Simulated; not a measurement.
# Pt5Sr, r2SCAN: a self-consistent calculation at fixed positions

Program: an electronic-structure code (development build), plane waves with its own PAW datasets. The cell is a slab in vacuum. It was generated, and needn't be a real material.

## Input

Lengths are in Å, energies in eV and positions fractional. Keys for the starting density, mixing and convergence are left out.

```yaml
crystal:
  lattice:
    - [4.40361, 0.0, 0.0]
    - [0.046231, 5.433338, 0.0]
    - [0.0, 0.0, 20.92189025]
  atoms:
    - { symbol: Pt, position: [0.998724, 0.750865, 0.55333061] }
    - { symbol: Pt, position: [0.973656, 0.735411, 0.40627304] }
    - { symbol: Pt, position: [0.487003, 0.977145, 0.59372696] }
    - { symbol: Pt, position: [0.470338, 0.451046, 0.584729] }
    - { symbol: Pt, position: [0.510649, 0.694715, 0.4782927] }
    - { symbol: Sr, position: [0.02514, 0.186101, 0.47056336] }
kpoints:
  mp_grid: { grid: [4, 4, 1], shift: [0.0, 0.5, 0.0] }
magnetization:
  spin_polarized: false
scf:
  occupations: { method: methfessel_paxton, width: 0.0338 }
  lower_state_search: "off"
hamiltonian:
  pseudopotentials: { kind: paw }
  xc: r2scan
efield:
  axis: 3
  dipole_correction: true
  amplitude: 0.275
basis:
  ecutwfc: 500
```

## Result

- Free energy: -66236.1091 eV per cell, -11039.3515 eV per atom (its zero depends on the PAW datasets)
- Energy extrapolated to zero smearing: -66236.1085 eV per cell
- Valence electrons: 100
- k-points at the start of the run: 8
- Spin: not polarised

Electrons near each atom are the smooth valence density's integral over a sphere (radii in Å: Pt 1.40, Sr 1.40). The spheres may overlap, only waves up to 11 Å⁻¹ are summed, and the values aren't ionic charges.

| Atom | Electrons |
|---|---|
| Pt 1 | 16.95 |
| Pt 2 | 16.89 |
| Pt 3 | 16.85 |
| Pt 4 | 16.85 |
| Pt 5 | 16.98 |
| Sr 6 | 8.05 |

Long-wave Fourier components of the smooth valence density, as its integral over the cell times exp(-iG·r), in electrons:

| h k l | d, Å | Re | Im |
|---|---|---|---|
| 0 0 1 | 20.922 | -88.9 | 10.6 |
| 0 0 2 | 10.461 | 60.1 | -17.7 |
| 0 0 3 | 6.974 | -24.0 | 19.1 |
| 0 1 0 | 5.433 | -3.06 | 35.7 |
| 0 1 1 | 5.259 | 8.61 | -30.3 |
| 0 1 -1 | 5.259 | -1.94 | -34.2 |
| 0 0 4 | 5.231 | -7.40 | -14.7 |
| 0 1 2 | 4.822 | -11.8 | 20.2 |
| 0 1 -2 | 4.822 | 3.94 | 25.9 |
| 1 0 0 | 4.404 | -7.27 | -1.38 |
| 1 0 1 | 4.309 | 9.27 | -15.7 |
| 1 0 -1 | 4.309 | 2.95 | 18.2 |
| 0 1 3 | 4.286 | 10.6 | -9.21 |
| 0 1 -3 | 4.286 | -2.19 | -13.5 |

This state isn't known to be the ground state.
